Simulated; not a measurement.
# Cl6FeNi, B3LYP: a self-consistent calculation at fixed positions

Program: an electronic-structure code (development build), plane waves with its own PAW datasets. The cell is a known structure type with other elements put in, at an estimated volume. It was generated, and needn't be a real material.

## Input

Lengths are in Å, energies in eV and positions fractional. Keys for the starting density, mixing and convergence are left out.

```yaml
crystal:
  lattice:
    - [6.32717046, 0.0, 0.0]
    - [-3.16358573, 5.47949779, 0.0]
    - [-3.16358573, 1.82649893, 5.62802397]
  atoms:
    - { symbol: Cl, position: [0.421, 0.981, 0.249] }
    - { symbol: Cl, position: [0.019, 0.191, 0.249] }
    - { symbol: Cl, position: [0.809, 0.579, 0.249] }
    - { symbol: Cl, position: [0.579, 0.019, 0.751] }
    - { symbol: Cl, position: [0.981, 0.809, 0.751] }
    - { symbol: Cl, position: [0.191, 0.421, 0.751] }
    - { symbol: Fe, position: [0.5, 0.5, 0.5] }
    - { symbol: Ni, position: [0.0, 0.0, 0.0] }
kpoints:
  mp_grid: { grid: [2, 2, 2], shift: [0, 0, 0] }
magnetization:
  spin_polarized: false
scf:
  occupations: { method: gaussian, width: 0.2359 }
hamiltonian:
  pseudopotentials: { kind: paw }
  xc: b3lyp
basis:
  ecutwfc: 420
```

## Result

The hybrid ran on the mesh above. Its free energy and density were then corrected to a 4×4×3 mesh, by adding the change that a BLYP run showed between the two meshes.

- Free energy: -16840.8152 eV per cell, -2105.1019 eV per atom (its zero depends on the PAW datasets)
- Valence electrons: 76
- k-points at the start of the run: 4
- Spin: not polarised

Electrons near each atom are the smooth valence density's integral over a sphere (radii in Å: Cl 1.28, Fe 1.40, Ni 1.38). The spheres may overlap, only waves up to 11 Å⁻¹ are summed, and the values aren't ionic charges.

| Atom | Electrons |
|---|---|
| Cl 1 | 6.08 |
| Cl 2 | 6.08 |
| Cl 3 | 6.08 |
| Cl 4 | 6.08 |
| Cl 5 | 6.08 |
| Cl 6 | 6.08 |
| Fe 7 | 14.52 |
| Ni 8 | 17.22 |

Long-wave Fourier components of the smooth valence density, as its integral over the cell times exp(-iG·r), in electrons:

| h k l | d, Å | Re | Im |
|---|---|---|---|
| 0 0 1 | 5.628 | 2.48 | 0.00 |
| 0 1 0 | 5.212 | 7.45 | 0.00 |
| 1 0 0 | 5.212 | 7.45 | 0.00 |
| 1 -1 -1 | 5.212 | 7.45 | 0.00 |
| 0 1 1 | 4.596 | 25.3 | 0.00 |
| 1 0 -1 | 4.596 | 25.3 | 0.00 |
| 1 -1 0 | 4.596 | 25.3 | 0.00 |
| 0 1 -1 | 3.344 | 28.4 | 0.00 |
| 1 0 1 | 3.344 | 28.4 | 0.00 |
| 1 -1 -2 | 3.344 | 28.4 | 0.00 |
| 1 -2 -1 | 3.164 | 15.3 | 0.00 |
| 2 -1 -1 | 3.164 | 15.3 | 0.00 |
| 1 1 0 | 3.164 | 15.3 | 0.00 |
| 0 1 2 | 2.875 | -1.19 | 0.00 |

This state isn't known to be the ground state.
